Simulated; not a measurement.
# BiN6Zn, PBE: a self-consistent calculation at fixed positions

Program: an electronic-structure code (development build), plane waves with its own PAW datasets. The cell is a crystal's, with a point defect. It was generated, and needn't be a real material.

## Input

Lengths are in Å, energies in eV and positions fractional. Keys for the starting density, mixing and convergence are left out.

```yaml
crystal:
  lattice:
    - [2.470216, 4.296449, -0.012444]
    - [-2.494706, 4.310588, 0.000258]
    - [-0.003336, -2.875379, 4.496524]
  atoms:
    - { symbol: Bi, position: [0.497375, 0.508333, 0.499794] }
    - { symbol: "N", position: [0.227341, 0.627636, 0.74534] }
    - { symbol: Zn, position: [0.909891, 0.236846, 0.767697] }
    - { symbol: "N", position: [0.614162, 0.874175, 0.753745] }
    - { symbol: "N", position: [0.758897, 0.37146, 0.235122] }
    - { symbol: "N", position: [0.110108, 0.754947, 0.246235] }
    - { symbol: "N", position: [0.372379, 0.103073, 0.234436] }
    - { symbol: "N", position: [0.997804, 0.008311, 0.999444] }
kpoints:
  mp_grid: { grid: [5, 5, 4], shift: [0.0, 0.5, 0.0] }
magnetization:
  spin_polarized: false
scf:
  occupations: { method: fermi_dirac }
  lower_state_search: "off"
hamiltonian:
  pseudopotentials: { kind: paw }
  xc: pbe
basis:
  ecutwfc: 420
```

## Result

- Free energy: -17990.4765 eV per cell, -2248.8096 eV per atom (its zero depends on the PAW datasets)
- Energy extrapolated to zero smearing: -17990.3364 eV per cell
- Valence electrons: 57
- k-points at the start of the run: 51
- Spin: not polarised

Electrons near each atom are the smooth valence density's integral over a sphere (radii in Å: Bi 1.40, N 1.02, Zn 1.40). The spheres may overlap, only waves up to 11 Å⁻¹ are summed, and the values aren't ionic charges.

| Atom | Electrons |
|---|---|
| Bi 1 | 14.26 |
| N 2 | 4.53 |
| Zn 3 | 11.92 |
| N 4 | 4.66 |
| N 5 | 4.52 |
| N 6 | 4.56 |
| N 7 | 4.49 |
| N 8 | 4.58 |

Long-wave Fourier components of the smooth valence density, as its integral over the cell times exp(-iG·r), in electrons:

| h k l | d, Å | Re | Im |
|---|---|---|---|
| 0 0 1 | 4.492 | -4.80 | 5.72 |
| 0 1 0 | 4.110 | -4.96 | -4.75 |
| 1 1 -1 | 4.103 | -10.1 | -3.79 |
| 1 0 0 | 4.081 | -0.23 | 2.39 |
| 1 0 -1 | 3.628 | 18.4 | -3.87 |
| 0 1 -1 | 3.627 | 10.6 | -2.32 |
| 1 1 0 | 3.622 | 18.1 | -5.49 |
| 0 1 1 | 2.659 | 12.5 | -1.35 |
| 1 1 -2 | 2.657 | 3.92 | 2.92 |
| 1 0 1 | 2.642 | 5.76 | 5.01 |
| 1 2 -1 | 2.490 | -2.80 | 1.69 |
| 1 -1 0 | 2.482 | -1.10 | 4.87 |
| 2 1 -1 | 2.478 | 0.22 | -5.45 |
| 1 0 -2 | 2.288 | -6.84 | -3.68 |

This state isn't known to be the ground state.
